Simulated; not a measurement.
# Pb2GeZnS4, a composed functional: a self-consistent calculation at fixed positions

Program: an electronic-structure code (development build), plane waves with its own PAW datasets. The cell is a known structure type with other elements put in, at an estimated volume. It was generated, and needn't be a real material.

## Input

Lengths are in Å, energies in eV and positions fractional. Keys for the starting density, mixing and convergence are left out.

```yaml
crystal:
  lattice:
    - [0.0, 5.865716, 0.0]
    - [5.865716, 0.0, 0.0]
    - [2.932858, 2.932858, -5.774141]
  atoms:
    - { symbol: Pb, position: [0.25, 0.75, 0.5] }
    - { symbol: Pb, position: [0.75, 0.25, 0.5] }
    - { symbol: Ge, position: [0.5, 0.5, 0.0] }
    - { symbol: Zn, position: [0.0, 0.0, 0.0] }
    - { symbol: S, position: [0.3794, 0.3794, 0.7526] }
    - { symbol: S, position: [0.6206, 0.132, 0.2474] }
    - { symbol: S, position: [0.868, 0.868, 0.7526] }
    - { symbol: S, position: [0.132, 0.6206, 0.2474] }
kpoints:
  mp_grid: { grid: [4, 4, 3], shift: [0.0, 0.0, 0.5] }
magnetization:
  spin_polarized: false
scf:
  occupations: { method: fermi_dirac }
  lower_state_search: "off"
hamiltonian:
  pseudopotentials: { kind: paw }
  xc: { exchange: { b88: 0.54, rpbe: 0.46 }, correlation: lyp }
basis:
  ecutwfc: 420
```

## Result

- Free energy: -35098.9482 eV per cell, -4387.3685 eV per atom (its zero depends on the PAW datasets)
- Energy extrapolated to zero smearing: -35098.9267 eV per cell
- Valence electrons: 78
- k-points at the start of the run: 17
- Spin: not polarised

Electrons near each atom are the smooth valence density's integral over a sphere (radii in Å: Pb 1.40, Ge 1.40, Zn 1.40, S 1.32). The spheres may overlap, only waves up to 11 Å⁻¹ are summed, and the values aren't ionic charges.

| Atom | Electrons |
|---|---|
| Pb 1 | 12.21 |
| Pb 2 | 12.21 |
| Ge 3 | 12.78 |
| Zn 4 | 10.99 |
| S 5 | 5.47 |
| S 6 | 5.47 |
| S 7 | 5.47 |
| S 8 | 5.47 |

Long-wave Fourier components of the smooth valence density, as its integral over the cell times exp(-iG·r), in electrons:

| h k l | d, Å | Re | Im |
|---|---|---|---|
| 0 0 1 | 5.774 | 0.43 | 0.00 |
| 0 1 0 | 5.230 | -2.10 | 0.00 |
| 0 1 1 | 5.230 | -2.10 | 0.00 |
| 1 0 0 | 5.230 | -2.10 | 0.00 |
| 1 0 1 | 5.230 | -2.10 | 0.00 |
| 1 1 1 | 4.148 | 1.30 | 0.00 |
| 1 -1 0 | 4.148 | 1.30 | 0.00 |
| 1 1 0 | 3.369 | 35.8 | 12.9 |
| 1 1 2 | 3.369 | 35.8 | -12.9 |
| 1 -1 1 | 3.369 | 35.8 | 12.9 |
| 1 -1 -1 | 3.369 | 35.8 | -12.9 |
| 0 1 2 | 3.218 | -1.03 | 0.00 |
| 0 1 -1 | 3.218 | -1.03 | 0.00 |
| 1 0 2 | 3.218 | -1.03 | 0.00 |

This state isn't known to be the ground state.
